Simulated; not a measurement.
# Mn2Rh2Ni2Zn6, a composed functional: a self-consistent calculation at fixed positions

Program: an electronic-structure code (development build), plane waves with its own PAW datasets. The cell is a stack of two films. It was generated, and needn't be a real material.

## Input

Lengths are in Å, energies in eV and positions fractional. Keys for the starting density, mixing and convergence are left out.

```yaml
crystal:
  lattice:
    - [3.614578, 0.057073, -0.16037]
    - [0.05998, 3.841658, 0.001751]
    - [-0.541966, 0.00563, 12.113486]
  atoms:
    - { symbol: Mn, position: [0.266184, 0.350566, 0.23426] }
    - { symbol: Rh, position: [0.758053, 0.931134, 0.229281] }
    - { symbol: Rh, position: [0.82506, 0.323392, 0.102021] }
    - { symbol: Mn, position: [0.296796, 0.866496, 0.080535] }
    - { symbol: Ni, position: [0.04609, 0.317104, 0.468114] }
    - { symbol: Ni, position: [0.080044, 0.274903, 0.745172] }
    - { symbol: Zn, position: [0.542011, 0.238577, 0.615332] }
    - { symbol: Zn, position: [0.002482, 0.705839, 0.61055] }
    - { symbol: Zn, position: [0.089288, 0.783788, 0.886038] }
    - { symbol: Zn, position: [0.478094, 0.318481, 0.927457] }
    - { symbol: Zn, position: [0.582852, 0.758427, 0.431502] }
    - { symbol: Zn, position: [0.517464, 0.775982, 0.766658] }
kpoints:
  mp_grid: { grid: [5, 5, 2], shift: [0.0, 0.5, 0.5] }
magnetization:
  spin_polarized: false
scf:
  occupations: { method: fermi_dirac }
  lower_state_search: "off"
hamiltonian:
  pseudopotentials: { kind: paw }
  xc: { exchange: { rpbe: 0.87, rpw86: 0.13 }, correlation: lyp }
basis:
  ecutwfc: 420
```

## Result

- Free energy: -52294.7721 eV per cell, -4357.8977 eV per atom (its zero depends on the PAW datasets)
- Energy extrapolated to zero smearing: -52294.5818 eV per cell
- Valence electrons: 172
- k-points at the start of the run: 25
- Spin: not polarised

Electrons near each atom are the smooth valence density's integral over a sphere (radii in Å: Mn 1.40, Rh 1.40, Ni 1.38, Zn 1.40). The spheres may overlap, only waves up to 11 Å⁻¹ are summed, and the values aren't ionic charges.

| Atom | Electrons |
|---|---|
| Mn 1 | 14.92 |
| Rh 2 | 16.69 |
| Rh 3 | 16.89 |
| Mn 4 | 14.76 |
| Ni 5 | 17.55 |
| Ni 6 | 17.91 |
| Zn 7 | 11.66 |
| Zn 8 | 11.71 |
| Zn 9 | 11.79 |
| Zn 10 | 11.63 |
| Zn 11 | 11.27 |
| Zn 12 | 11.75 |

Long-wave Fourier components of the smooth valence density, as its integral over the cell times exp(-iG·r), in electrons:

| h k l | d, Å | Re | Im |
|---|---|---|---|
| 0 0 1 | 12.078 | 3.92 | 1.07 |
| 0 0 2 | 6.039 | -9.74 | -18.6 |
| 0 0 3 | 4.026 | -22.3 | -9.14 |
| 0 1 0 | 3.840 | -3.57 | -16.3 |
| 0 1 1 | 3.663 | 6.70 | -2.22 |
| 0 1 -1 | 3.656 | 10.1 | 10.2 |
| 1 0 0 | 3.603 | 10.5 | -9.07 |
| 1 0 -1 | 3.539 | -20.4 | -11.0 |
| 1 0 1 | 3.371 | 1.87 | -2.41 |
| 0 1 2 | 3.245 | -18.2 | -2.02 |
| 0 1 -2 | 3.236 | 2.44 | 5.00 |
| 1 0 -2 | 3.223 | -6.71 | 5.89 |
| 0 0 4 | 3.019 | 8.63 | 16.1 |
| 1 0 2 | 2.979 | 6.79 | -3.68 |

This state isn't known to be the ground state.
